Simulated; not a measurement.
# CeSb, a composed functional: a self-consistent calculation at fixed positions

Program: an electronic-structure code (development build), plane waves with its own PAW datasets. The cell is a known structure type with other elements put in, at an estimated volume. It was generated, and needn't be a real material.

## Input

Lengths are in Å, energies in eV and positions fractional. Keys for the starting density, mixing and convergence are left out.

```yaml
crystal:
  lattice:
    - [0.0, 3.200215, 3.200215]
    - [3.200215, 0.0, 3.200215]
    - [3.200215, 3.200215, 0.0]
  atoms:
    - { symbol: Ce, position: [0.0, 0.0, 0.0] }
    - { symbol: Sb, position: [0.5, 0.5, 0.5] }
kpoints:
  mp_grid: { grid: [5, 5, 5], shift: [0.0, 0.0, 0.0] }
magnetization:
  spin_polarized: false
scf:
  occupations: { method: fermi_dirac }
  lower_state_search: "off"
hamiltonian:
  pseudopotentials: { kind: paw }
  xc: { exchange: { rpw86: 0.1, rpbe: 0.9 }, correlation: lyp }
basis:
  ecutwfc: 420
```

## Result

- Free energy: -13079.9054 eV per cell, -6539.9527 eV per atom (its zero depends on the PAW datasets)
- Energy extrapolated to zero smearing: -13079.7682 eV per cell
- Valence electrons: 27
- k-points at the start of the run: 10
- Spin: not polarised

Electrons near each atom are the smooth valence density's integral over a sphere (radii in Å: Ce 1.40, Sb 1.40). The spheres may overlap, only waves up to 11 Å⁻¹ are summed, and the values aren't ionic charges.

| Atom | Electrons |
|---|---|
| Ce 1 | 9.30 |
| Sb 2 | 13.32 |

Long-wave Fourier components of the smooth valence density, as its integral over the cell times exp(-iG·r), in electrons:

| h k l | d, Å | Re | Im |
|---|---|---|---|
| 0 0 1 | 3.695 | -4.33 | 0.00 |
| 0 1 0 | 3.695 | -4.33 | 0.00 |
| 1 0 0 | 3.695 | -4.33 | 0.00 |
| 1 1 1 | 3.695 | -4.33 | 0.00 |
| 0 1 1 | 3.200 | 14.5 | 0.00 |
| 1 0 1 | 3.200 | 14.5 | 0.00 |
| 1 1 0 | 3.200 | 14.5 | 0.00 |
| 0 1 -1 | 2.263 | 9.16 | 0.00 |
| 1 0 -1 | 2.263 | 9.16 | 0.00 |
| 1 1 2 | 2.263 | 9.16 | 0.00 |
| 1 2 1 | 2.263 | 9.16 | 0.00 |
| 1 -1 0 | 2.263 | 9.16 | 0.00 |
| 2 1 1 | 2.263 | 9.16 | 0.00 |
| 0 1 2 | 1.930 | -4.17 | 0.00 |

This state isn't known to be the ground state.
